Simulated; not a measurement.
# CdK4P2, a composed functional: a self-consistent calculation at fixed positions

Program: an electronic-structure code (development build), plane waves with its own PAW datasets. The cell is a known structure type with other elements put in, at an estimated volume, with no exact symmetry. It was generated, and needn't be a real material.

## Input

Lengths are in Å, energies in eV and positions fractional. Keys for the starting density, mixing and convergence are left out.

```yaml
crystal:
  lattice:
    - [2.96686335, 5.51771737, -0.08795558]
    - [-3.19896126, 5.65171851, -0.00754461]
    - [-3.24891009, 1.84127198, 10.44163824]
  atoms:
    - { symbol: Cd, position: [0.021895, 0.036688, 0.014316] }
    - { symbol: K, position: [0.378299, 0.220319, 0.178827] }
    - { symbol: K, position: [0.624555, 0.796469, 0.831558] }
    - { symbol: P, position: [0.101064, 0.772519, 0.259118] }
    - { symbol: P, position: [0.891923, 0.233241, 0.721989] }
    - { symbol: K, position: [0.20133, 0.592336, 0.641825] }
    - { symbol: K, position: [0.790599, 0.393735, 0.399975] }
kpoints:
  mp_grid: { grid: [4, 4, 2], shift: [0.5, 0.0, 0.0] }
magnetization:
  spin_polarized: false
scf:
  occupations: { method: fermi_dirac }
  lower_state_search: "off"
hamiltonian:
  pseudopotentials: { kind: paw }
  xc: { exchange: { pbe: 0.44, rpbe: 0.56 }, correlation: pbe }
basis:
  ecutwfc: 420
```

## Result

- Free energy: -15935.8935 eV per cell, -2276.5562 eV per atom (its zero depends on the PAW datasets)
- Energy extrapolated to zero smearing: -15935.8813 eV per cell
- Valence electrons: 66
- k-points at the start of the run: 16
- Spin: not polarised

Electrons near each atom are the smooth valence density's integral over a sphere (radii in Å: Cd 1.40, K 1.40, P 1.39). The spheres may overlap, only waves up to 11 Å⁻¹ are summed, and the values aren't ionic charges.

| Atom | Electrons |
|---|---|
| Cd 1 | 18.60 |
| K 2 | 7.80 |
| K 3 | 7.79 |
| P 4 | 4.11 |
| P 5 | 4.05 |
| K 6 | 7.79 |
| K 7 | 7.79 |

Long-wave Fourier components of the smooth valence density, as its integral over the cell times exp(-iG·r), in electrons:

| h k l | d, Å | Re | Im |
|---|---|---|---|
| 0 0 1 | 10.414 | 13.7 | -0.43 |
| 1 1 0 | 5.510 | 14.7 | -5.24 |
| 0 1 1 | 5.424 | 16.3 | -4.51 |
| 1 1 1 | 5.226 | 8.87 | -6.63 |
| 0 0 2 | 5.207 | 1.78 | -3.71 |
| 1 0 0 | 5.197 | 17.0 | -2.02 |
| 0 1 0 | 5.160 | 9.65 | -4.60 |
| 1 0 -1 | 5.065 | 13.1 | -2.75 |
| 1 1 -1 | 4.579 | 4.25 | -2.80 |
| 0 1 2 | 4.524 | 7.53 | -6.86 |
| 1 0 1 | 4.323 | 4.94 | -4.11 |
| 1 1 2 | 4.126 | 31.8 | -12.7 |
| 1 0 -2 | 4.103 | 34.4 | 5.37 |
| 0 1 -1 | 4.097 | 34.1 | 0.15 |

This state isn't known to be the ground state.
